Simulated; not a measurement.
# Tm2Te2, PBE +U: a self-consistent calculation at fixed positions

Program: an electronic-structure code (development build), plane waves with its own PAW datasets. The cell matches entry 9008753 of the Crystallography Open Database, at 1.026 times its volume per atom.

## Input

Lengths are in Å, energies in eV and positions fractional. Keys for the starting density, mixing and convergence are left out.

```yaml
crystal:
  lattice:
    - [0.0, 3.04657449, 3.04657449]
    - [3.04657449, 0.0, 3.04657449]
    - [6.09314899, 6.09314899, 0.0]
  atoms:
    - { symbol: Tm, position: [0.0, 0.0, 0.0], spin: 2.0 }
    - { symbol: Tm, position: [0.0, 0.0, 0.5], spin: 2.0 }
    - { symbol: Te, position: [0.5, 0.5, 0.25] }
    - { symbol: Te, position: [0.5, 0.5, 0.75] }
kpoints:
  mp_grid: { grid: [5, 5, 3], shift: [0.0, 0.0, 0.5] }
magnetization:
  spin_polarized: true
scf:
  occupations: { method: fermi_dirac, width: 0.0114 }
hamiltonian:
  pseudopotentials: { kind: paw }
  xc: pbe
  hubbard:
    projectors: all-electron-ortho-atomic
    sites: [{ species: Tm, l: f, u_eff: 3.82 }]
basis:
  ecutwfc: 420
```

## Result

- Free energy: -39788.3178 eV per cell, -9947.0795 eV per atom (its zero depends on the PAW datasets)
- Energy extrapolated to zero smearing: -39788.3176 eV per cell
- Valence electrons: 78
- k-points at the start of the run: 24
- Spin: collinear
- Total spin moment of the cell: about 2.1 μB

Electrons near each atom are the smooth valence density's integral over a sphere (radii in Å: Tm 1.40, Te 1.40). The spheres may overlap, only waves up to 11 Å⁻¹ are summed, and the values aren't ionic charges. The spin moments are the program's own, from other spheres that don't overlap.

| Atom | Electrons | Spin moment, μB |
|---|---|---|
| Tm 1 | 20.94 | 1.06 |
| Tm 2 | 20.94 | 1.06 |
| Te 3 | 14.33 | 0.00 |
| Te 4 | 14.33 | 0.00 |

Long-wave Fourier components of the smooth valence density, as its integral over the cell times exp(-iG·r), in electrons:

| h k l | d, Å | Re | Im |
|---|---|---|---|
| 0 0 2 | 3.518 | 12.9 | 0.00 |
| 0 1 0 | 3.518 | 12.9 | 0.00 |
| 1 0 0 | 3.518 | 12.9 | 0.00 |
| 1 1 2 | 3.518 | 12.9 | 0.00 |
| 1 1 0 | 3.047 | 51.1 | 0.00 |
| 0 1 2 | 3.047 | 51.1 | 0.00 |
| 1 0 2 | 3.047 | 51.1 | 0.00 |
| 0 1 -2 | 2.154 | 38.3 | 0.00 |
| 1 0 -2 | 2.154 | 38.3 | 0.00 |
| 1 1 4 | 2.154 | 38.3 | 0.00 |
| 1 2 2 | 2.154 | 38.3 | 0.00 |
| 1 -1 0 | 2.154 | 38.2 | 0.00 |
| 2 1 2 | 2.154 | 38.3 | 0.00 |
| 0 1 4 | 1.837 | 11.0 | 0.00 |

This state isn't known to be the ground state. An open f shell has many self-consistent states, and a run often ends in a higher one.
